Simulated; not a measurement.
# Ta4Te4Se4Ga, PBE: a self-consistent calculation at fixed positions

Program: an electronic-structure code (development build), plane waves with its own PAW datasets. The cell is a slab in vacuum. It was generated, and needn't be a real material.

## Input

Lengths are in Å, energies in eV and positions fractional. Keys for the starting density, mixing and convergence are left out.

```yaml
crystal:
  lattice:
    - [7.507014, 0.0, 0.0]
    - [0.34461, 7.516801, 0.0]
    - [0.0, 0.0, 18.17463709]
  atoms:
    - { symbol: Ta, position: [0.952239, 0.278626, 0.55398024] }
    - { symbol: Ta, position: [0.726615, 0.048832, 0.43532814] }
    - { symbol: Ta, position: [0.558376, 0.283272, 0.56373395] }
    - { symbol: Ta, position: [0.752767, 0.453498, 0.43301754] }
    - { symbol: Te, position: [0.975444, 0.759675, 0.41260935] }
    - { symbol: Te, position: [0.244551, 0.020051, 0.58739065] }
    - { symbol: Te, position: [0.527671, 0.748225, 0.41738291] }
    - { symbol: Te, position: [0.239473, 0.476336, 0.58385972] }
    - { symbol: Se, position: [0.475228, 0.242273, 0.41375536] }
    - { symbol: Se, position: [0.755272, 0.543103, 0.58035109] }
    - { symbol: Se, position: [0.009839, 0.250823, 0.4154885] }
    - { symbol: Se, position: [0.751763, 0.979244, 0.58091146] }
    - { symbol: Ga, position: [0.247687, 0.746292, 0.48825712] }
kpoints:
  mp_grid: { grid: [3, 3, 1], shift: [0.0, 0.5, 0.0] }
magnetization:
  spin_polarized: false
scf:
  occupations: { method: fermi_dirac }
hamiltonian:
  pseudopotentials: { kind: paw }
  xc: pbe
basis:
  ecutwfc: 420
efield:
  axis: 3
  dipole_correction: true
```

## Result

- Free energy: -93311.1874 eV per cell, -7177.7836 eV per atom (its zero depends on the PAW datasets)
- Energy extrapolated to zero smearing: -93311.0613 eV per cell
- Valence electrons: 193
- k-points at the start of the run: 5
- Spin: not polarised

Electrons near each atom are the smooth valence density's integral over a sphere (radii in Å: Ta 1.40, Te 1.40, Se 1.40, Ga 1.40). The spheres may overlap, only waves up to 11 Å⁻¹ are summed, and the values aren't ionic charges.

| Atom | Electrons |
|---|---|
| Ta 1 | 11.20 |
| Ta 2 | 11.19 |
| Ta 3 | 11.08 |
| Ta 4 | 11.20 |
| Te 5 | 14.25 |
| Te 6 | 14.09 |
| Te 7 | 14.31 |
| Te 8 | 14.23 |
| Se 9 | 15.16 |
| Se 10 | 15.18 |
| Se 11 | 15.21 |
| Se 12 | 14.97 |
| Ga 13 | 12.17 |

Long-wave Fourier components of the smooth valence density, as its integral over the cell times exp(-iG·r), in electrons:

| h k l | d, Å | Re | Im |
|---|---|---|---|
| 0 0 1 | 18.175 | -169 | -2.67 |
| 0 0 2 | 9.087 | 105 | 4.09 |
| 0 1 0 | 7.517 | -2.83 | -15.8 |
| 1 0 0 | 7.499 | 1.31 | 20.3 |
| 0 1 1 | 6.946 | 7.60 | 12.2 |
| 0 1 -1 | 6.946 | -1.83 | 15.1 |
| 1 0 1 | 6.932 | 5.21 | -17.1 |
| 1 0 -1 | 6.932 | -7.54 | -18.6 |
| 0 0 3 | 6.058 | -26.4 | -3.71 |
| 0 1 2 | 5.792 | -11.1 | -4.77 |
| 0 1 -2 | 5.792 | 5.29 | -10.4 |
| 1 0 2 | 5.784 | -9.05 | 9.42 |
| 1 0 -2 | 5.784 | 10.7 | 12.5 |
| 1 1 0 | 5.435 | 5.47 | -0.86 |

This state isn't known to be the ground state.
